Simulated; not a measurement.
# TlAu3Li, a composed functional: a self-consistent calculation at fixed positions

Program: an electronic-structure code (development build), plane waves with its own PAW datasets. The system is an isolated atom, molecule or cluster in a periodic box.

## Input

Lengths are in Å, energies in eV and positions fractional. Keys for the starting density, mixing and convergence are left out.

```yaml
crystal:
  lattice:
    - [13.620864, 0.0, 0.0]
    - [0.0, 14.35457, 0.0]
    - [0.0, 0.0, 13.879978]
  atoms:
    - { symbol: Tl, position: [0.500823028, 0.49986201, 0.474471916] }
    - { symbol: Au, position: [0.407619325, 0.415244222, 0.624852227] }
    - { symbol: Au, position: [0.608862331, 0.372476622, 0.375147773] }
    - { symbol: Au, position: [0.617715672, 0.637255398, 0.54383217] }
    - { symbol: Li, position: [0.382284328, 0.362744602, 0.405132175] }
kpoints:
  mp_grid: { grid: [1, 1, 1], shift: [0, 0, 0] }
magnetization:
  spin_polarized: true
scf:
  occupations: { method: fermi_dirac }
hamiltonian:
  pseudopotentials: { kind: paw }
  xc: { exchange: pbesol, correlation: pbesol, exx: { coeff: 0.07 } }
basis:
  ecutwfc: 420
```

## Result

- Free energy: -50558.4844 eV per cell, -10111.6969 eV per atom (its zero depends on the PAW datasets)
- Valence electrons: 73
- k-points at the start of the run: 1
- Spin: collinear
- Total spin moment of the cell: about 0.9 μB

Electrons near each atom are the smooth valence density's integral over a sphere (radii in Å: Tl 1.40, Au 1.40, Li 1.40). The spheres may overlap, only waves up to 11 Å⁻¹ are summed, and the values aren't ionic charges. The spin moments are the program's own, from other spheres that don't overlap.

| Atom | Electrons | Spin moment, μB |
|---|---|---|
| Tl 1 | 11.30 | 0.08 |
| Au 2 | 17.71 | 0.09 |
| Au 3 | 17.71 | 0.09 |
| Au 4 | 17.70 | 0.07 |
| Li 5 | 2.25 | 0.01 |

Long-wave Fourier components of the smooth valence density, as its integral over the cell times exp(-iG·r), in electrons:

| h k l | d, Å | Re | Im |
|---|---|---|---|
| 0 1 0 | 14.355 | -55.5 | -10.7 |
| 0 0 1 | 13.880 | -58.9 | 1.72 |
| 1 0 0 | 13.621 | -58.3 | 12.5 |
| 0 1 1 | 9.978 | 37.4 | 1.56 |
| 0 1 -1 | 9.978 | 52.3 | 6.65 |
| 1 1 0 | 9.881 | 37.8 | 2.72 |
| 1 -1 0 | 9.881 | 52.3 | -15.5 |
| 1 0 1 | 9.722 | 58.2 | -13.0 |
| 1 0 -1 | 9.722 | 36.1 | -10.1 |
| 1 1 1 | 8.049 | -32.8 | -6.67 |
| 1 1 -1 | 8.049 | -25.4 | 11.3 |
| 1 -1 1 | 8.049 | -58.1 | 23.2 |
| 1 -1 -1 | 8.049 | -30.2 | -2.86 |
| 0 2 0 | 7.177 | 16.4 | 17.8 |

This state isn't known to be the ground state.
